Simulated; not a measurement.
# Zn2Cl4, revPBE0: a self-consistent calculation at fixed positions

Program: an electronic-structure code (development build), plane waves with its own PAW datasets. The cell is strained, with displaced atoms. It was generated, and needn't be a real material.

## Input

Lengths are in Å, energies in eV and positions fractional. Keys for the starting density, mixing and convergence are left out.

```yaml
crystal:
  lattice:
    - [5.71296, 3.341366, 0.004472]
    - [-1.854933, 3.255825, -0.000777]
    - [1.908438, 1.114759, 5.99444]
  atoms:
    - { symbol: Zn, position: [0.981525, 0.019136, 0.047496] }
    - { symbol: Zn, position: [0.520767, 0.436095, 0.996556] }
    - { symbol: Cl, position: [0.25252, 0.498439, 0.73867] }
    - { symbol: Cl, position: [0.719668, 0.99579, 0.788011] }
    - { symbol: Cl, position: [0.234258, 0.042262, 0.263445] }
    - { symbol: Cl, position: [0.740206, 0.51596, 0.260886] }
kpoints:
  mp_grid: { grid: [2, 3, 2], shift: [0, 0, 0] }
magnetization:
  spin_polarized: false
scf:
  occupations: { method: fermi_dirac, width: 0.0204 }
hamiltonian:
  pseudopotentials: { kind: paw }
  xc: revpbe0
basis:
  ecutwfc: 420
```

## Result

The hybrid ran on the mesh above. Its free energy and density were then corrected to a 3×5×3 mesh, by adding the change that a revPBE run showed between the two meshes.

- Free energy: -10979.5545 eV per cell, -1829.9258 eV per atom (its zero depends on the PAW datasets)
- Valence electrons: 52
- k-points at the start of the run: 8
- Spin: not polarised

Electrons near each atom are the smooth valence density's integral over a sphere (radii in Å: Zn 1.40, Cl 1.28). The spheres may overlap, only waves up to 11 Å⁻¹ are summed, and the values aren't ionic charges.

| Atom | Electrons |
|---|---|
| Zn 1 | 10.73 |
| Zn 2 | 10.93 |
| Cl 3 | 6.15 |
| Cl 4 | 6.25 |
| Cl 5 | 6.20 |
| Cl 6 | 6.21 |

Long-wave Fourier components of the smooth valence density, as its integral over the cell times exp(-iG·r), in electrons:

| h k l | d, Å | Re | Im |
|---|---|---|---|
| 1 0 0 | 6.208 | -0.98 | 2.36 |
| 0 0 1 | 5.993 | 20.7 | -2.96 |
| 1 0 1 | 5.333 | -0.07 | -0.29 |
| 0 1 0 | 3.747 | 0.51 | -5.44 |
| 1 0 -1 | 3.716 | -1.18 | 7.66 |
| 2 0 1 | 3.255 | 17.1 | -2.63 |
| 1 1 0 | 3.223 | 15.3 | 2.26 |
| 1 -1 0 | 3.193 | 17.1 | -2.10 |
| 0 1 -1 | 3.178 | 2.26 | -1.60 |
| 0 1 1 | 3.176 | 0.47 | -6.96 |
| 1 0 2 | 3.161 | -2.52 | -3.03 |
| 2 0 0 | 3.104 | 2.08 | -2.71 |
| 1 1 1 | 3.079 | 1.70 | 1.08 |
| 1 -1 1 | 3.053 | 1.54 | -5.94 |

This state isn't known to be the ground state.
